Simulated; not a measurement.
# O3BaIr, PBE0: a self-consistent calculation at fixed positions

Program: an electronic-structure code (development build), plane waves with its own PAW datasets. The cell is a crystal's, with a point defect. It was generated, and needn't be a real material.

## Input

Lengths are in Å, energies in eV and positions fractional. Keys for the starting density, mixing and convergence are left out.

```yaml
crystal:
  lattice:
    - [4.099199, 0.007795, 0.0351]
    - [0.007795, 4.115869, 0.006728]
    - [0.0351, 0.006728, 4.086108]
  atoms:
    - { symbol: O, position: [0.021108, 0.990507, 0.01802] }
    - { symbol: Ba, position: [0.496313, 0.499813, 0.527734] }
    - { symbol: O, position: [0.512228, 0.989181, 0.00304] }
    - { symbol: O, position: [0.977608, 0.478757, 0.006653] }
    - { symbol: Ir, position: [0.019975, 0.0117, 0.486173] }
kpoints:
  mp_grid: { grid: [3, 3, 3], shift: [0, 0, 0] }
magnetization:
  spin_polarized: false
scf:
  occupations: { method: gaussian, width: 0.0354 }
hamiltonian:
  pseudopotentials: { kind: paw }
  xc: pbe0
basis:
  ecutwfc: 420
```

## Result

The hybrid ran on the mesh above. Its free energy and density were then corrected to a 5×5×5 mesh, by adding the change that a PBE run showed between the two meshes.

- Free energy: -19578.8182 eV per cell, -3915.7636 eV per atom (its zero depends on the PAW datasets)
- Valence electrons: 45
- k-points at the start of the run: 14
- Spin: not polarised

Electrons near each atom are the smooth valence density's integral over a sphere (radii in Å: O 0.95, Ba 1.40, Ir 1.40). The spheres may overlap, only waves up to 11 Å⁻¹ are summed, and the values aren't ionic charges.

| Atom | Electrons |
|---|---|
| O 1 | 5.47 |
| Ba 2 | 7.50 |
| O 3 | 5.38 |
| O 4 | 5.39 |
| Ir 5 | 16.07 |

Long-wave Fourier components of the smooth valence density, as its integral over the cell times exp(-iG·r), in electrons:

| h k l | d, Å | Re | Im |
|---|---|---|---|
| 0 1 0 | 4.116 | 12.0 | -0.97 |
| 1 0 0 | 4.099 | 11.9 | -1.24 |
| 0 0 1 | 4.086 | -2.67 | -1.04 |
| 1 0 1 | 2.919 | -2.54 | -0.29 |
| 1 1 0 | 2.910 | 8.25 | -3.25 |
| 0 1 1 | 2.904 | -2.48 | -1.10 |
| 1 -1 0 | 2.899 | 8.17 | -0.65 |
| 0 1 -1 | 2.895 | -2.37 | 2.46 |
| 1 0 -1 | 2.869 | -2.37 | 3.61 |
| 1 1 1 | 2.386 | -13.3 | -0.26 |
| 1 -1 1 | 2.375 | -13.3 | -0.35 |
| 1 1 -1 | 2.354 | -12.6 | 0.80 |
| 1 -1 -1 | 2.353 | -13.0 | 0.72 |
| 0 2 0 | 2.058 | 15.9 | 0.75 |

This state isn't known to be the ground state.
